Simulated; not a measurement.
# Ga2NaTl, r2SCAN: a self-consistent calculation at fixed positions

Program: an electronic-structure code (development build), plane waves with its own PAW datasets. The cell is a known structure type with other elements put in, at an estimated volume. It was generated, and needn't be a real material.

## Input

Lengths are in Å, energies in eV and positions fractional. Keys for the starting density, mixing and convergence are left out.

```yaml
crystal:
  lattice:
    - [1.82514, 3.16123, 0.0]
    - [-1.82514, 3.16123, 0.0]
    - [0.0, -2.107487, 5.992998]
  atoms:
    - { symbol: Ga, position: [0.25, 0.25, 0.75] }
    - { symbol: Ga, position: [0.75, 0.75, 0.25] }
    - { symbol: Na, position: [0.5, 0.5, 0.5] }
    - { symbol: Tl, position: [0.0, 0.0, 0.0] }
kpoints:
  mp_grid: { grid: [6, 6, 3], shift: [0.5, 0.5, 0.5] }
magnetization:
  spin_polarized: false
scf:
  occupations: { method: gaussian, width: 0.0686 }
  lower_state_search: "off"
hamiltonian:
  pseudopotentials: { kind: paw }
  xc: r2scan
basis:
  ecutwfc: 500
```

## Result

- Free energy: -20524.6287 eV per cell, -5131.1572 eV per atom (its zero depends on the PAW datasets)
- Energy extrapolated to zero smearing: -20524.6276 eV per cell
- Valence electrons: 48
- k-points at the start of the run: 33
- Spin: not polarised

Electrons near each atom are the smooth valence density's integral over a sphere (radii in Å: Ga 1.40, Na 1.40, Tl 1.40). The spheres may overlap, only waves up to 11 Å⁻¹ are summed, and the values aren't ionic charges.

| Atom | Electrons |
|---|---|
| Ga 1 | 12.17 |
| Ga 2 | 12.17 |
| Na 3 | 8.78 |
| Tl 4 | 11.82 |

Long-wave Fourier components of the smooth valence density, as its integral over the cell times exp(-iG·r), in electrons:

| h k l | d, Å | Re | Im |
|---|---|---|---|
| 0 0 1 | 5.993 | 2.71 | 0.00 |
| 0 1 0 | 3.114 | 0.51 | 0.00 |
| 1 1 -1 | 3.114 | 0.51 | 0.00 |
| 1 0 0 | 3.114 | 0.51 | 0.00 |
| 0 0 2 | 2.997 | -4.55 | 0.00 |
| 1 1 0 | 2.982 | -4.71 | 0.00 |
| 0 1 -1 | 2.982 | -4.65 | 0.00 |
| 1 0 -1 | 2.982 | -4.65 | 0.00 |
| 0 1 1 | 2.586 | 28.5 | 0.00 |
| 1 0 1 | 2.586 | 28.5 | 0.00 |
| 1 1 -2 | 2.586 | 28.5 | 0.00 |
| 0 1 -2 | 2.374 | -0.80 | 0.00 |
| 1 1 1 | 2.374 | -0.81 | 0.00 |
| 1 0 -2 | 2.374 | -0.80 | 0.00 |

This state isn't known to be the ground state.
